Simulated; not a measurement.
# Pt4Cd2Sr4, r2SCAN: a self-consistent calculation at fixed positions

Program: an electronic-structure code (development build), plane waves with its own PAW datasets. The cell is a known structure type with other elements put in, then strained and with its atoms displaced. It was generated, and needn't be a real material.

## Input

Lengths are in Å, energies in eV and positions fractional. Keys for the starting density, mixing and convergence are left out.

```yaml
crystal:
  lattice:
    - [5.163934, 3.183928, -0.01016]
    - [4.905783, -2.741408, 0.102113]
    - [1.782828, 0.233062, -8.175217]
  atoms:
    - { symbol: Pt, position: [0.260326, 0.026174, 0.97502] }
    - { symbol: Pt, position: [0.961419, 0.760667, 0.490258] }
    - { symbol: Pt, position: [0.722764, 0.991671, 0.011781] }
    - { symbol: Pt, position: [0.018206, 0.255764, 0.48679] }
    - { symbol: Cd, position: [0.110873, 0.899064, 0.740959] }
    - { symbol: Cd, position: [0.865189, 0.154172, 0.258946] }
    - { symbol: Sr, position: [0.473532, 0.219464, 0.641064] }
    - { symbol: Sr, position: [0.777061, 0.528936, 0.854393] }
    - { symbol: Sr, position: [0.496551, 0.792089, 0.351] }
    - { symbol: Sr, position: [0.189542, 0.519137, 0.154784] }
kpoints:
  mp_grid: { grid: [4, 4, 3], shift: [0.5, 0.5, 0.5] }
magnetization:
  spin_polarized: false
scf:
  occupations: { method: cold, width: 0.2458 }
  lower_state_search: "off"
hamiltonian:
  pseudopotentials: { kind: paw }
  xc: r2scan
basis:
  ecutwfc: 500
```

## Result

- Free energy: -80911.1865 eV per cell, -8091.1187 eV per atom (its zero depends on the PAW datasets)
- Energy extrapolated to zero smearing: -80911.1870 eV per cell
- Valence electrons: 152
- k-points at the start of the run: 24
- Spin: not polarised

Electrons near each atom are the smooth valence density's integral over a sphere (radii in Å: Pt 1.40, Cd 1.40, Sr 1.40). The spheres may overlap, only waves up to 11 Å⁻¹ are summed, and the values aren't ionic charges.

| Atom | Electrons |
|---|---|
| Pt 1 | 17.01 |
| Pt 2 | 17.07 |
| Pt 3 | 16.99 |
| Pt 4 | 17.12 |
| Cd 5 | 18.95 |
| Cd 6 | 19.00 |
| Sr 7 | 8.08 |
| Sr 8 | 8.10 |
| Sr 9 | 8.09 |
| Sr 10 | 8.10 |

Long-wave Fourier components of the smooth valence density, as its integral over the cell times exp(-iG·r), in electrons:

| h k l | d, Å | Re | Im |
|---|---|---|---|
| 0 0 1 | 8.187 | -2.70 | -1.61 |
| 1 0 0 | 5.245 | 40.6 | 2.64 |
| 1 1 0 | 4.918 | 13.7 | -3.22 |
| 0 1 0 | 4.898 | 42.6 | -3.59 |
| 1 0 1 | 4.732 | -6.14 | -1.82 |
| 1 1 1 | 4.649 | -1.33 | -0.73 |
| 0 1 1 | 4.335 | 3.55 | 5.03 |
| 1 0 -1 | 4.157 | -38.4 | 0.46 |
| 0 0 2 | 4.093 | 15.1 | 6.24 |
| 0 1 -1 | 4.082 | 29.5 | -4.65 |
| 1 1 -1 | 3.885 | -5.34 | 0.76 |
| 1 1 2 | 3.513 | -10.8 | 2.18 |
| 1 0 2 | 3.475 | -5.48 | 3.41 |
| 0 1 2 | 3.252 | -0.26 | 2.89 |

This state isn't known to be the ground state.
